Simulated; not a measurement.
# Pb6S4Cl4, r2SCAN: a self-consistent calculation at fixed positions

Program: an electronic-structure code (development build), plane waves with its own PAW datasets. The cell is a known structure type with other elements put in, at an estimated volume. It was generated, and needn't be a real material.

## Input

Lengths are in Å, energies in eV and positions fractional. Keys for the starting density, mixing and convergence are left out.

```yaml
crystal:
  lattice:
    - [-4.592813, 4.592813, 4.592813]
    - [4.592813, -4.592813, 4.592813]
    - [4.592813, 4.592813, -4.592813]
  atoms:
    - { symbol: Pb, position: [0.25, 0.5529, 0.3029] }
    - { symbol: Pb, position: [0.75, 0.9471, 0.1971] }
    - { symbol: Pb, position: [0.3029, 0.25, 0.5529] }
    - { symbol: Pb, position: [0.1971, 0.75, 0.9471] }
    - { symbol: Pb, position: [0.5529, 0.3029, 0.25] }
    - { symbol: Pb, position: [0.9471, 0.1971, 0.75] }
    - { symbol: S, position: [0.5356, 0.5356, 0.5356] }
    - { symbol: S, position: [0.5, 0.0, 0.9644] }
    - { symbol: S, position: [0.9644, 0.5, 0.0] }
    - { symbol: S, position: [0.0, 0.9644, 0.5] }
    - { symbol: Cl, position: [0.0202, 0.0202, 0.0202] }
    - { symbol: Cl, position: [0.5, 0.0, 0.4798] }
    - { symbol: Cl, position: [0.4798, 0.5, 0.0] }
    - { symbol: Cl, position: [0.0, 0.4798, 0.5] }
kpoints:
  mp_grid: { grid: [3, 3, 3], shift: [0.5, 0.5, 0.5] }
magnetization:
  spin_polarized: false
scf:
  occupations: { method: fermi_dirac }
  lower_state_search: "off"
hamiltonian:
  pseudopotentials: { kind: paw }
  xc: r2scan
basis:
  ecutwfc: 500
```

## Result

- Free energy: -79485.4522 eV per cell, -5677.5323 eV per atom (its zero depends on the PAW datasets)
- Energy extrapolated to zero smearing: -79485.4421 eV per cell
- Valence electrons: 136
- k-points at the start of the run: 4
- Spin: not polarised

Electrons near each atom are the smooth valence density's integral over a sphere (radii in Å: Pb 1.40, S 1.32, Cl 1.28). The spheres may overlap, only waves up to 11 Å⁻¹ are summed, and the values aren't ionic charges.

| Atom | Electrons |
|---|---|
| Pb 1 | 12.04 |
| Pb 2 | 12.04 |
| Pb 3 | 12.04 |
| Pb 4 | 12.04 |
| Pb 5 | 12.04 |
| Pb 6 | 12.04 |
| S 7 | 5.51 |
| S 8 | 5.51 |
| S 9 | 5.51 |
| S 10 | 5.51 |
| Cl 11 | 6.19 |
| Cl 12 | 6.19 |
| Cl 13 | 6.19 |
| Cl 14 | 6.19 |

Long-wave Fourier components of the smooth valence density, as the integral over the cell of the density times exp(-iG·r), in electrons:

| h k l | d, Å | Re | Im |
|---|---|---|---|
| 0 0 1 | 6.495 | 0.00 | -13.8 |
| 0 1 0 | 6.495 | 0.00 | -13.8 |
| 0 1 -1 | 6.495 | 0.00 | 13.8 |
| 1 0 0 | 6.495 | 0.00 | -13.8 |
| 1 0 -1 | 6.495 | 0.00 | -13.8 |
| 1 -1 0 | 6.495 | 0.00 | 13.8 |
| 1 1 -1 | 4.593 | -12.5 | 0.00 |
| 1 -1 1 | 4.593 | -12.5 | 0.00 |
| 1 -1 -1 | 4.593 | -12.5 | 0.00 |
| 0 1 1 | 3.750 | 10.7 | 20.3 |
| 0 1 -2 | 3.750 | 10.7 | 20.3 |
| 0 2 -1 | 3.750 | -10.7 | 20.3 |
| 1 0 1 | 3.750 | 10.7 | 20.3 |
| 1 0 -2 | 3.750 | -10.7 | -20.3 |

This state isn't known to be the ground state.
